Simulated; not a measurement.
# Pb2Pt2, PBE: a self-consistent calculation at fixed positions

Program: an electronic-structure code (development build), plane waves with its own PAW datasets. The cell is a crystal's, with a point defect. It was generated, and needn't be a real material.

## Input

Lengths are in Å, energies in eV and positions fractional. Keys for the starting density, mixing and convergence are left out.

```yaml
crystal:
  lattice:
    - [4.210502, -0.033687, -0.054361]
    - [-2.134425, 3.700629, 0.027832]
    - [-0.069801, 0.000966, 5.438509]
  atoms:
    - { symbol: Pb, position: [0.050994, 0.03939, 0.98653] }
    - { symbol: Pt, position: [0.995407, 0.981368, 0.494244] }
    - { symbol: Pb, position: [0.329508, 0.705701, 0.22529] }
    - { symbol: Pt, position: [0.695156, 0.341134, 0.763402] }
kpoints:
  mp_grid: { grid: [5, 5, 4], shift: [0.0, 0.5, 0.5] }
magnetization:
  spin_polarized: false
scf:
  occupations: { method: fermi_dirac }
  lower_state_search: "off"
hamiltonian:
  pseudopotentials: { kind: paw }
  xc: pbe
basis:
  ecutwfc: 420
```

## Result

- Free energy: -48856.5606 eV per cell, -12214.1402 eV per atom (its zero depends on the PAW datasets)
- Energy extrapolated to zero smearing: -48856.5311 eV per cell
- Valence electrons: 64
- k-points at the start of the run: 50
- Spin: not polarised

Electrons near each atom are the smooth valence density's integral over a sphere (radii in Å: Pb 1.40, Pt 1.40). The spheres may overlap, only waves up to 11 Å⁻¹ are summed, and the values aren't ionic charges.

| Atom | Electrons |
|---|---|
| Pb 1 | 12.45 |
| Pt 2 | 17.05 |
| Pb 3 | 12.26 |
| Pt 4 | 16.98 |

Long-wave Fourier components of the smooth valence density, as its integral over the cell times exp(-iG·r), in electrons:

| h k l | d, Å | Re | Im |
|---|---|---|---|
| 0 0 1 | 5.437 | -1.11 | 4.59 |
| 0 1 0 | 3.683 | 12.0 | -2.80 |
| 1 -1 0 | 3.680 | 7.50 | -5.62 |
| 1 0 0 | 3.630 | 12.5 | 1.69 |
| 1 -1 -1 | 3.080 | -19.0 | 1.67 |
| 1 0 -1 | 3.050 | 12.0 | -2.88 |
| 0 1 1 | 3.050 | 12.2 | -6.53 |
| 0 1 -1 | 3.050 | -21.1 | 0.88 |
| 1 -1 1 | 3.016 | 8.99 | -0.67 |
| 1 0 1 | 2.989 | -21.0 | -2.76 |
| 0 0 2 | 2.719 | 0.38 | 1.53 |
| 1 -1 -2 | 2.211 | 18.0 | -0.27 |
| 1 0 -2 | 2.200 | 19.2 | -5.71 |
| 0 1 2 | 2.187 | 20.0 | 2.31 |

This state isn't known to be the ground state.
